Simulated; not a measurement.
# Hg2P2O8Li2, PBE: a self-consistent calculation at fixed positions

Program: an electronic-structure code (development build), plane waves with its own PAW datasets. The cell is strained, with displaced atoms. It was generated, and needn't be a real material.

## Input

Lengths are in Å, energies in eV and positions fractional. Keys for the starting density, mixing and convergence are left out.

```yaml
crystal:
  lattice:
    - [4.548635, -0.027064, -0.008888]
    - [-0.027064, 4.535949, 0.016564]
    - [-0.015574, 0.029025, 7.995091]
  atoms:
    - { symbol: Hg, position: [0.460148, 0.972569, 0.162184] }
    - { symbol: Hg, position: [0.030223, 0.495309, 0.847742] }
    - { symbol: P, position: [0.000835, 0.480657, 0.288337] }
    - { symbol: P, position: [0.49584, 0.985792, 0.741289] }
    - { symbol: O, position: [0.150347, 0.310973, 0.145609] }
    - { symbol: O, position: [0.324007, 0.782091, 0.870551] }
    - { symbol: O, position: [0.812603, 0.703135, 0.14159] }
    - { symbol: O, position: [0.66089, 0.178571, 0.857921] }
    - { symbol: O, position: [0.198066, 0.682714, 0.359747] }
    - { symbol: O, position: [0.707964, 0.804525, 0.627656] }
    - { symbol: O, position: [0.826166, 0.278219, 0.369076] }
    - { symbol: O, position: [0.281089, 0.192265, 0.618003] }
    - { symbol: Li, position: [0.515882, 0.467188, 0.523113] }
    - { symbol: Li, position: [0.982825, 0.990644, 0.513294] }
kpoints:
  mp_grid: { grid: [4, 4, 3], shift: [0.5, 0.0, 0.0] }
magnetization:
  spin_polarized: false
scf:
  occupations: { method: fermi_dirac }
  lower_state_search: "off"
hamiltonian:
  pseudopotentials: { kind: paw }
  xc: pbe
basis:
  ecutwfc: 420
```

## Result

- Free energy: -34088.3013 eV per cell, -2434.8787 eV per atom (its zero depends on the PAW datasets)
- Energy extrapolated to zero smearing: -34088.3013 eV per cell
- Valence electrons: 104
- k-points at the start of the run: 24
- Spin: not polarised

Electrons near each atom are the smooth valence density's integral over a sphere (radii in Å: Hg 1.40, P 1.39, O 0.95, Li 1.40). The spheres may overlap, only waves up to 11 Å⁻¹ are summed, and the values aren't ionic charges.

| Atom | Electrons |
|---|---|
| Hg 1 | 18.62 |
| Hg 2 | 18.73 |
| P 3 | 10.74 |
| P 4 | 9.15 |
| O 5 | 5.90 |
| O 6 | 5.94 |
| O 7 | 5.71 |
| O 8 | 5.93 |
| O 9 | 6.06 |
| O 10 | 5.88 |
| O 11 | 6.11 |
| O 12 | 5.79 |
| Li 13 | 3.67 |
| Li 14 | 4.31 |

Long-wave Fourier components of the smooth valence density, as its integral over the cell times exp(-iG·r), in electrons:

| h k l | d, Å | Re | Im |
|---|---|---|---|
| 0 0 1 | 7.995 | 12.7 | -1.02 |
| 1 0 0 | 4.548 | 1.94 | -6.54 |
| 0 1 0 | 4.536 | 0.26 | 2.01 |
| 0 0 2 | 3.997 | -17.1 | 0.55 |
| 1 0 -1 | 3.960 | 0.27 | -10.6 |
| 0 1 1 | 3.957 | 0.64 | -7.26 |
| 1 0 1 | 3.947 | -1.93 | 3.30 |
| 0 1 -1 | 3.933 | -2.88 | 12.9 |
| 1 -1 0 | 3.231 | -30.1 | 5.46 |
| 1 1 0 | 3.193 | -29.6 | -2.73 |
| 0 1 2 | 3.010 | 1.82 | -24.7 |
| 1 0 -2 | 3.008 | 0.12 | -18.4 |
| 1 -1 -1 | 3.004 | -16.9 | -0.67 |
| 1 0 2 | 2.997 | 1.11 | 22.4 |

This state isn't known to be the ground state.
